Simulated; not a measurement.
# Ti3PrB2, PBE: a self-consistent calculation at fixed positions

Program: an electronic-structure code (development build), plane waves with its own PAW datasets. The cell is a known structure type with other elements put in, at an estimated volume. It was generated, and needn't be a real material.

## Input

Lengths are in Å, energies in eV and positions fractional. Keys for the starting density, mixing and convergence are left out.

```yaml
crystal:
  lattice:
    - [2.78434439, 4.82262058, 0.0]
    - [-2.78434439, 4.82262058, 0.0]
    - [0.0, 0.0, 3.1662287]
  atoms:
    - { symbol: Ti, position: [0.5, 0.5, 0.5], spin: 1.0 }
    - { symbol: Ti, position: [0.5, 0.0, 0.5], spin: -1.0 }
    - { symbol: Ti, position: [0.0, 0.5, 0.5], spin: 1.0 }
    - { symbol: Pr, position: [0.0, 0.0, 0.0], spin: -2.0 }
    - { symbol: B, position: [0.3333, 0.3334, 0.0], spin: 0.0 }
    - { symbol: B, position: [0.6666, 0.6667, 0.0], spin: 0.0 }
kpoints:
  mp_grid: { grid: [4, 4, 6], shift: [0.0, 0.0, 0.0] }
magnetization:
  spin_polarized: true
scf:
  occupations: { method: fermi_dirac }
hamiltonian:
  pseudopotentials: { kind: paw }
  xc: pbe
basis:
  ecutwfc: 420
```

## Result

- Free energy: -14747.0305 eV per cell, -2457.8384 eV per atom (its zero depends on the PAW datasets)
- Energy extrapolated to zero smearing: -14746.8723 eV per cell
- Valence electrons: 55
- k-points at the start of the run: 40
- Spin: collinear
- Total spin moment of the cell: about -2.2 μB

Electrons near each atom are the smooth valence density's integral over a sphere (radii in Å: Ti 1.40, Pr 1.40, B 1.15). The spheres may overlap, only waves up to 11 Å⁻¹ are summed, and the values aren't ionic charges. The spin moments are the program's own, from other spheres that don't overlap.

| Atom | Electrons | Spin moment, μB |
|---|---|---|
| Ti 1 | 11.30 | 0.00 |
| Ti 2 | 11.30 | 0.00 |
| Ti 3 | 11.30 | 0.00 |
| Pr 4 | 10.63 | -1.95 |
| B 5 | 3.01 | 0.01 |
| B 6 | 3.01 | 0.01 |

Long-wave Fourier components of the smooth valence density, as its integral over the cell times exp(-iG·r), in electrons:

| h k l | d, Å | Re | Im |
|---|---|---|---|
| 0 1 0 | 4.823 | -2.89 | 0.00 |
| 1 0 0 | 4.823 | -2.89 | 0.00 |
| 1 1 0 | 4.823 | -2.89 | 0.00 |
| 0 0 1 | 3.166 | -13.7 | 0.00 |
| 1 -1 0 | 2.784 | 0.87 | 0.00 |
| 1 2 0 | 2.784 | 0.87 | 0.00 |
| 2 1 0 | 2.784 | 0.87 | 0.00 |
| 0 1 1 | 2.647 | 9.97 | 0.00 |
| 0 1 -1 | 2.647 | 9.97 | 0.00 |
| 1 0 1 | 2.647 | 9.97 | 0.00 |
| 1 0 -1 | 2.647 | 9.97 | 0.00 |
| 1 1 1 | 2.647 | 9.97 | 0.00 |
| 1 1 -1 | 2.647 | 9.97 | 0.00 |
| 0 2 0 | 2.411 | 20.8 | 0.00 |

This state isn't known to be the ground state. An open f shell has many self-consistent states, and a run often ends in a higher one.
